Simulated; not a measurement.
# Pd4Cl2Ga2, r2SCAN: a self-consistent calculation at fixed positions

Program: an electronic-structure code (development build), plane waves with its own PAW datasets. The cell is a known structure type with other elements put in, then strained and with its atoms displaced. It was generated, and needn't be a real material.

## Input

Lengths are in Å, energies in eV and positions fractional. Keys for the starting density, mixing and convergence are left out.

```yaml
crystal:
  lattice:
    - [2.259574, 3.793452, 0.019585]
    - [-2.206658, 3.762901, -0.022007]
    - [0.080697, -0.002713, 8.641001]
  atoms:
    - { symbol: Pd, position: [0.340211, 0.321467, 0.09906] }
    - { symbol: Pd, position: [0.667306, 0.675436, 0.584283] }
    - { symbol: Pd, position: [0.312802, 0.363316, 0.404016] }
    - { symbol: Pd, position: [0.660557, 0.685922, 0.912654] }
    - { symbol: Cl, position: [0.661259, 0.68125, 0.254635] }
    - { symbol: Cl, position: [0.324483, 0.326543, 0.75246] }
    - { symbol: Ga, position: [0.992921, 0.007755, 0.0059] }
    - { symbol: Ga, position: [0.986133, 0.022287, 0.501335] }
kpoints:
  mp_grid: { grid: [5, 5, 2], shift: [0.0, 0.5, 0.5] }
magnetization:
  spin_polarized: false
scf:
  occupations: { method: cold, width: 0.0177 }
  lower_state_search: "off"
hamiltonian:
  pseudopotentials: { kind: paw }
  xc: r2scan
basis:
  ecutwfc: 500
```

## Result

- Free energy: -37692.4843 eV per cell, -4711.5605 eV per atom (its zero depends on the PAW datasets)
- Energy extrapolated to zero smearing: -37692.4843 eV per cell
- Valence electrons: 112
- k-points at the start of the run: 25
- Spin: not polarised

Electrons near each atom are the smooth valence density's integral over a sphere (radii in Å: Pd 1.40, Cl 1.28, Ga 1.40). The spheres may overlap, only waves up to 11 Å⁻¹ are summed, and the values aren't ionic charges.

| Atom | Electrons |
|---|---|
| Pd 1 | 17.24 |
| Pd 2 | 17.22 |
| Pd 3 | 17.24 |
| Pd 4 | 17.19 |
| Cl 5 | 6.16 |
| Cl 6 | 6.14 |
| Ga 7 | 11.91 |
| Ga 8 | 11.92 |

Long-wave Fourier components of the smooth valence density, as its integral over the cell times exp(-iG·r), in electrons:

| h k l | d, Å | Re | Im |
|---|---|---|---|
| 0 0 1 | 8.640 | -0.45 | -2.44 |
| 0 0 2 | 4.320 | 34.8 | -0.46 |
| 1 0 0 | 3.868 | -11.0 | 0.41 |
| 0 1 0 | 3.821 | -10.3 | 0.29 |
| 1 1 0 | 3.778 | -13.5 | 0.52 |
| 1 0 1 | 3.551 | -19.3 | 0.14 |
| 0 1 -1 | 3.516 | 20.3 | -2.52 |
| 1 0 -1 | 3.510 | 15.5 | -0.03 |
| 0 1 1 | 3.474 | -13.7 | 1.51 |
| 1 1 -1 | 3.462 | -17.9 | 0.87 |
| 1 1 1 | 3.460 | 16.2 | -0.32 |
| 1 0 2 | 2.904 | 12.7 | 4.01 |
| 0 1 -2 | 2.886 | 14.0 | 4.32 |
| 0 0 3 | 2.880 | -1.21 | -0.04 |

This state isn't known to be the ground state.
